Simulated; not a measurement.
# TiS2Li, a composed functional: a self-consistent calculation at fixed positions

Program: an electronic-structure code (development build), plane waves with its own PAW datasets. The cell is strained, with displaced atoms. It was generated, and needn't be a real material.

## Input

Lengths are in Å, energies in eV and positions fractional. Keys for the starting density, mixing and convergence are left out.

```yaml
crystal:
  lattice:
    - [1.668289, 2.819145, -0.060086]
    - [-1.765782, 2.875432, -0.003081]
    - [-0.101979, -0.065241, 6.360195]
  atoms:
    - { symbol: Ti, position: [0.953328, 0.995175, 0.994063], spin: 1.0 }
    - { symbol: S, position: [0.359423, 0.354319, 0.236415] }
    - { symbol: S, position: [0.651324, 0.676372, 0.762852] }
    - { symbol: Li, position: [0.016772, 0.97874, 0.493323] }
kpoints:
  mp_grid: { grid: [6, 6, 3], shift: [0, 0, 0] }
magnetization:
  spin_polarized: true
scf:
  occupations: { method: fermi_dirac, width: 0.0217 }
hamiltonian:
  pseudopotentials: { kind: paw }
  xc:
    exchange: pbe
    correlation: pbe
    exx: { coeff: 0.137, omega: 0.119 }
basis:
  ecutwfc: 420
```

## Result

- Free energy: -4514.3468 eV per cell, -1128.5867 eV per atom (its zero depends on the PAW datasets)
- Energy extrapolated to zero smearing: -4514.3467 eV per cell
- Valence electrons: 27
- k-points at the start of the run: 56
- Spin: collinear
- Total spin moment of the cell: about 0.9 μB

Electrons near each atom are the smooth valence density's integral over a sphere (radii in Å: Ti 1.40, S 1.32, Li 1.40). The spheres may overlap, only waves up to 11 Å⁻¹ are summed, and the values aren't ionic charges. The spin moments are the program's own, from other spheres that don't overlap.

| Atom | Electrons | Spin moment, μB |
|---|---|---|
| Ti 1 | 11.11 | 0.58 |
| S 2 | 5.50 | -0.01 |
| S 3 | 5.54 | -0.01 |
| Li 4 | 2.84 | 0.01 |

Long-wave Fourier components of the smooth valence density, as its integral over the cell times exp(-iG·r), in electrons:

| h k l | d, Å | Re | Im |
|---|---|---|---|
| 0 0 1 | 6.356 | 8.73 | 0.28 |
| 0 0 2 | 3.178 | 3.59 | 0.71 |
| 0 1 0 | 2.984 | 6.29 | 0.75 |
| 1 0 0 | 2.895 | 5.51 | 1.97 |
| 1 1 0 | 2.846 | 6.72 | 2.51 |
| 0 1 1 | 2.719 | 1.01 | 0.53 |
| 0 1 -1 | 2.683 | 8.29 | -0.55 |
| 1 0 -1 | 2.675 | 7.80 | 1.83 |
| 1 1 -1 | 2.619 | 0.60 | 2.41 |
| 1 0 1 | 2.597 | 1.01 | 2.33 |
| 1 1 1 | 2.576 | 7.71 | 1.68 |
| 0 1 2 | 2.194 | 7.68 | 0.82 |
| 1 0 -2 | 2.183 | 8.45 | 0.76 |
| 0 1 -2 | 2.157 | 8.28 | -0.32 |

This state isn't known to be the ground state.
